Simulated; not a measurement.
# Tl3Y3Mg3, PBE: a self-consistent calculation at fixed positions

Program: an electronic-structure code (development build), plane waves with its own PAW datasets. The cell is strained, with displaced atoms. It was generated, and needn't be a real material.

## Input

Lengths are in Å, energies in eV and positions fractional. Keys for the starting density, mixing and convergence are left out.

```yaml
crystal:
  lattice:
    - [3.773224, 6.143107, 0.141814]
    - [-3.79193, 6.153907, -0.107294]
    - [0.152634, 0.012212, 4.604518]
  atoms:
    - { symbol: Tl, position: [0.316503, 0.370744, 0.526799] }
    - { symbol: Tl, position: [0.666073, 0.638071, 0.521761] }
    - { symbol: "Y", position: [0.599001, 0.425683, 0.036206] }
    - { symbol: "Y", position: [0.415057, 0.021828, 0.993174] }
    - { symbol: "Y", position: [0.00537, 0.546051, 0.007825] }
    - { symbol: Tl, position: [0.032706, 0.983672, 0.021221] }
    - { symbol: Mg, position: [0.221327, 0.784109, 0.552452] }
    - { symbol: Mg, position: [0.789192, 0.998798, 0.523487] }
    - { symbol: Mg, position: [0.990946, 0.261866, 0.491753] }
kpoints:
  mp_grid: { grid: [3, 3, 4], shift: [0.0, 0.5, 0.0] }
magnetization:
  spin_polarized: false
scf:
  occupations: { method: fermi_dirac }
  lower_state_search: "off"
hamiltonian:
  pseudopotentials: { kind: paw }
  xc: pbe
basis:
  ecutwfc: 420
```

## Result

- Free energy: -51651.1506 eV per cell, -5739.0167 eV per atom (its zero depends on the PAW datasets)
- Energy extrapolated to zero smearing: -51651.0983 eV per cell
- Valence electrons: 102
- k-points at the start of the run: 19
- Spin: not polarised

Electrons near each atom are the smooth valence density's integral over a sphere (radii in Å: Tl 1.40, Y 1.40, Mg 1.40). The spheres may overlap, only waves up to 11 Å⁻¹ are summed, and the values aren't ionic charges.

| Atom | Electrons |
|---|---|
| Tl 1 | 11.57 |
| Tl 2 | 11.60 |
| Y 3 | 8.90 |
| Y 4 | 8.84 |
| Y 5 | 8.91 |
| Tl 6 | 11.61 |
| Mg 7 | 9.16 |
| Mg 8 | 8.99 |
| Mg 9 | 9.17 |

Long-wave Fourier components of the smooth valence density, as the integral over the cell of the density times exp(-iG·r), in electrons:

| h k l | d, Å | Re | Im |
|---|---|---|---|
| 0 1 0 | 6.445 | -1.38 | -1.30 |
| 1 0 0 | 6.426 | 7.52 | -2.08 |
| 1 1 0 | 6.148 | 6.08 | -3.90 |
| 0 0 1 | 4.597 | -11.4 | 3.42 |
| 1 0 1 | 3.848 | 3.38 | -3.21 |
| 0 1 -1 | 3.841 | 8.87 | -1.67 |
| 1 -1 0 | 3.776 | 10.1 | -0.55 |
| 1 1 1 | 3.692 | -2.33 | -2.21 |
| 1 1 -1 | 3.672 | 1.23 | -0.88 |
| 0 1 1 | 3.651 | 2.16 | -0.08 |
| 1 0 -1 | 3.639 | -1.86 | -0.54 |
| 1 2 0 | 3.607 | 12.9 | 8.42 |
| 2 1 0 | 3.598 | 12.3 | -1.17 |
| 0 2 0 | 3.223 | 12.6 | 5.82 |

This state isn't known to be the ground state.
